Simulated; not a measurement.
# Li2PrF8Hf, PBE: a self-consistent calculation at fixed positions

Program: an electronic-structure code (development build), plane waves with its own PAW datasets. The cell is a known structure type with other elements put in, then strained and with its atoms displaced. It was generated, and needn't be a real material.

## Input

Lengths are in Å, energies in eV and positions fractional. Keys for the starting density, mixing and convergence are left out.

```yaml
crystal:
  lattice:
    - [-0.022893, 5.290154, 0.010223]
    - [5.288793, -0.022893, -0.025299]
    - [2.659022, 2.623096, -5.342855]
  atoms:
    - { symbol: Li, position: [0.487303, 0.511661, 0.012894] }
    - { symbol: Pr, position: [0.982911, 0.994178, 0.004646] }
    - { symbol: F, position: [0.586839, 0.724691, 0.165509] }
    - { symbol: F, position: [0.320263, 0.729552, 0.823794] }
    - { symbol: F, position: [0.271838, 0.109473, 0.186115] }
    - { symbol: F, position: [0.89056, 0.425819, 0.820487] }
    - { symbol: F, position: [0.0156, 0.62501, 0.353063] }
    - { symbol: F, position: [0.404979, 0.370822, 0.630889] }
    - { symbol: F, position: [0.622741, 0.023845, 0.371628] }
    - { symbol: F, position: [0.977641, 0.009811, 0.630895] }
    - { symbol: Hf, position: [0.268136, 0.730986, 0.511482] }
    - { symbol: Li, position: [0.742814, 0.252882, 0.501134] }
kpoints:
  mp_grid: { grid: [4, 4, 4], shift: [0.5, 0.5, 0.5] }
magnetization:
  spin_polarized: false
scf:
  occupations: { method: fermi_dirac }
  lower_state_search: "off"
hamiltonian:
  pseudopotentials: { kind: paw }
  xc: pbe
basis:
  ecutwfc: 420
```

## Result

- Free energy: -29549.4504 eV per cell, -2462.4542 eV per atom (its zero depends on the PAW datasets)
- Energy extrapolated to zero smearing: -29549.1271 eV per cell
- Valence electrons: 101
- k-points at the start of the run: 32
- Spin: not polarised

Electrons near each atom are the smooth valence density's integral over a sphere (radii in Å: Li 1.40, Pr 1.40, F 0.96, Hf 1.40). The spheres may overlap, only waves up to 11 Å⁻¹ are summed, and the values aren't ionic charges.

| Atom | Electrons |
|---|---|
| Li 1 | 3.34 |
| Pr 2 | 10.64 |
| F 3 | 6.79 |
| F 4 | 6.75 |
| F 5 | 6.74 |
| F 6 | 6.76 |
| F 7 | 6.75 |
| F 8 | 6.78 |
| F 9 | 6.77 |
| F 10 | 6.73 |
| Hf 11 | 24.19 |
| Li 12 | 3.36 |

Long-wave Fourier components of the smooth valence density, as its integral over the cell times exp(-iG·r), in electrons:

| h k l | d, Å | Re | Im |
|---|---|---|---|
| 0 0 1 | 5.335 | -18.4 | 0.89 |
| 0 1 1 | 4.757 | 8.58 | -23.3 |
| 1 0 0 | 4.747 | 2.80 | -21.9 |
| 1 0 1 | 4.732 | 10.2 | 23.4 |
| 0 1 0 | 4.720 | 5.29 | 23.7 |
| 1 -1 0 | 3.756 | -13.2 | 6.21 |
| 1 1 1 | 3.724 | -12.8 | 3.65 |
| 1 -1 -1 | 3.085 | 26.7 | -0.44 |
| 1 1 2 | 3.059 | 25.2 | -0.52 |
| 1 -1 1 | 3.058 | 20.4 | -3.96 |
| 1 1 0 | 3.048 | 23.5 | -0.04 |
| 0 1 2 | 2.965 | -1.48 | 6.38 |
| 1 0 -1 | 2.957 | -1.19 | 8.03 |
| 1 0 2 | 2.946 | -6.23 | -4.58 |

This state isn't known to be the ground state.
